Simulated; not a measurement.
# Tl3Ca, a composed functional: a self-consistent calculation at fixed positions

Program: an electronic-structure code (development build), plane waves with its own PAW datasets. The cell is a known structure type with other elements put in, then strained and with its atoms displaced. It was generated, and needn't be a real material.

## Input

Lengths are in Å, energies in eV and positions fractional. Keys for the starting density, mixing and convergence are left out.

```yaml
crystal:
  lattice:
    - [4.606928, 0.113894, -0.042302]
    - [0.113894, 4.673329, 0.067721]
    - [-0.042302, 0.067721, 4.755568]
  atoms:
    - { symbol: Tl, position: [0.999041, 0.452615, 0.573955] }
    - { symbol: Tl, position: [0.49959, 0.049164, 0.523775] }
    - { symbol: Tl, position: [0.520088, 0.486808, 0.032465] }
    - { symbol: Ca, position: [0.958505, 0.979234, 0.022609] }
kpoints:
  mp_grid: { grid: [4, 4, 4], shift: [0.5, 0.5, 0.0] }
magnetization:
  spin_polarized: false
scf:
  occupations: { method: fermi_dirac, width: 0.0126 }
  lower_state_search: "off"
hamiltonian:
  pseudopotentials: { kind: paw }
  xc: { exchange: { rpw86: 0.43, rpbe: 0.57 }, correlation: pbesol }
basis:
  ecutwfc: 420
```

## Result

- Free energy: -36343.8964 eV per cell, -9085.9741 eV per atom (its zero depends on the PAW datasets)
- Energy extrapolated to zero smearing: -36343.8953 eV per cell
- Valence electrons: 49
- k-points at the start of the run: 32
- Spin: not polarised

Electrons near each atom are the smooth valence density's integral over a sphere (radii in Å: Tl 1.40, Ca 1.40). The spheres may overlap, only waves up to 11 Å⁻¹ are summed, and the values aren't ionic charges.

| Atom | Electrons |
|---|---|
| Tl 1 | 11.39 |
| Tl 2 | 11.40 |
| Tl 3 | 11.40 |
| Ca 4 | 8.52 |

Long-wave Fourier components of the smooth valence density, as its integral over the cell times exp(-iG·r), in electrons:

| h k l | d, Å | Re | Im |
|---|---|---|---|
| 0 0 1 | 4.753 | -1.41 | 2.81 |
| 0 1 0 | 4.668 | -2.37 | -5.65 |
| 1 0 0 | 4.602 | -2.48 | 3.18 |
| 0 1 1 | 3.381 | -0.92 | 3.02 |
| 1 1 0 | 3.361 | -1.42 | 2.00 |
| 1 0 -1 | 3.338 | -1.34 | -0.54 |
| 0 1 -1 | 3.283 | -3.51 | 5.87 |
| 1 0 1 | 3.275 | -0.53 | 5.43 |
| 1 -1 0 | 3.199 | -1.12 | -0.86 |
| 1 1 1 | 2.754 | 22.8 | -4.00 |
| 1 1 -1 | 2.735 | 21.1 | 6.93 |
| 1 -1 -1 | 2.696 | 22.4 | 5.08 |
| 1 -1 1 | 2.614 | 20.3 | -5.47 |
| 0 0 2 | 2.377 | 16.9 | -8.85 |

This state isn't known to be the ground state.
